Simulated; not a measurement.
# BiK, r2SCAN: a self-consistent calculation at fixed positions

Program: an electronic-structure code (development build), plane waves with its own PAW datasets. The system is an isolated atom, molecule or cluster in a periodic box.

## Input

Lengths are in Å, energies in eV and positions fractional. Keys for the starting density, mixing and convergence are left out.

```yaml
crystal:
  lattice:
    - [12.335916, 0.0, 0.0]
    - [0.0, 12.335916, 0.0]
    - [0.0, 0.0, 12.335916]
  atoms:
    - { symbol: Bi, position: [0.5, 0.5, 0.350528301], spin: 1.0 }
    - { symbol: K, position: [0.5, 0.5, 0.649471699], spin: 1.0 }
kpoints:
  mp_grid: { grid: [1, 1, 1], shift: [0.0, 0.0, 0.0] }
magnetization:
  spin_polarized: true
scf:
  occupations: { method: gaussian, width: 0.0192 }
hamiltonian:
  pseudopotentials: { kind: paw }
  xc: r2scan
basis:
  ecutwfc: 500
```

## Result

- Free energy: -13951.5514 eV per cell, -6975.7757 eV per atom (its zero depends on the PAW datasets)
- Energy extrapolated to zero smearing: -13951.5514 eV per cell
- Valence electrons: 24
- k-points at the start of the run: 1
- Spin: collinear
- Total spin moment of the cell: about 2.0 μB

Electrons near each atom are the smooth valence density's integral over a sphere (radii in Å: Bi 1.40, K 1.40). The spheres may overlap, only waves up to 11 Å⁻¹ are summed, and the values aren't ionic charges. The spin moments are the program's own, from other spheres that don't overlap.

| Atom | Electrons | Spin moment, μB |
|---|---|---|
| Bi 1 | 12.73 | 1.18 |
| K 2 | 7.79 | -0.02 |

Long-wave Fourier components of the smooth valence density, as its integral over the cell times exp(-iG·r), in electrons:

| h k l | d, Å | Re | Im |
|---|---|---|---|
| 0 0 1 | 12.336 | -13.7 | -5.39 |
| 0 1 0 | 12.336 | -22.9 | 0.00 |
| 1 0 0 | 12.336 | -22.9 | 0.00 |
| 0 1 1 | 8.723 | 13.0 | 5.03 |
| 0 1 -1 | 8.723 | 13.0 | -5.03 |
| 1 0 1 | 8.723 | 13.0 | 5.03 |
| 1 0 -1 | 8.723 | 13.0 | -5.03 |
| 1 1 0 | 8.723 | 21.9 | 0.00 |
| 1 -1 0 | 8.723 | 21.9 | 0.00 |
| 1 1 1 | 7.122 | -12.5 | -4.71 |
| 1 1 -1 | 7.122 | -12.5 | 4.71 |
| 1 -1 1 | 7.122 | -12.5 | -4.71 |
| 1 -1 -1 | 7.122 | -12.5 | 4.71 |
| 0 0 2 | 6.168 | -5.73 | 5.08 |

This state isn't known to be the ground state.
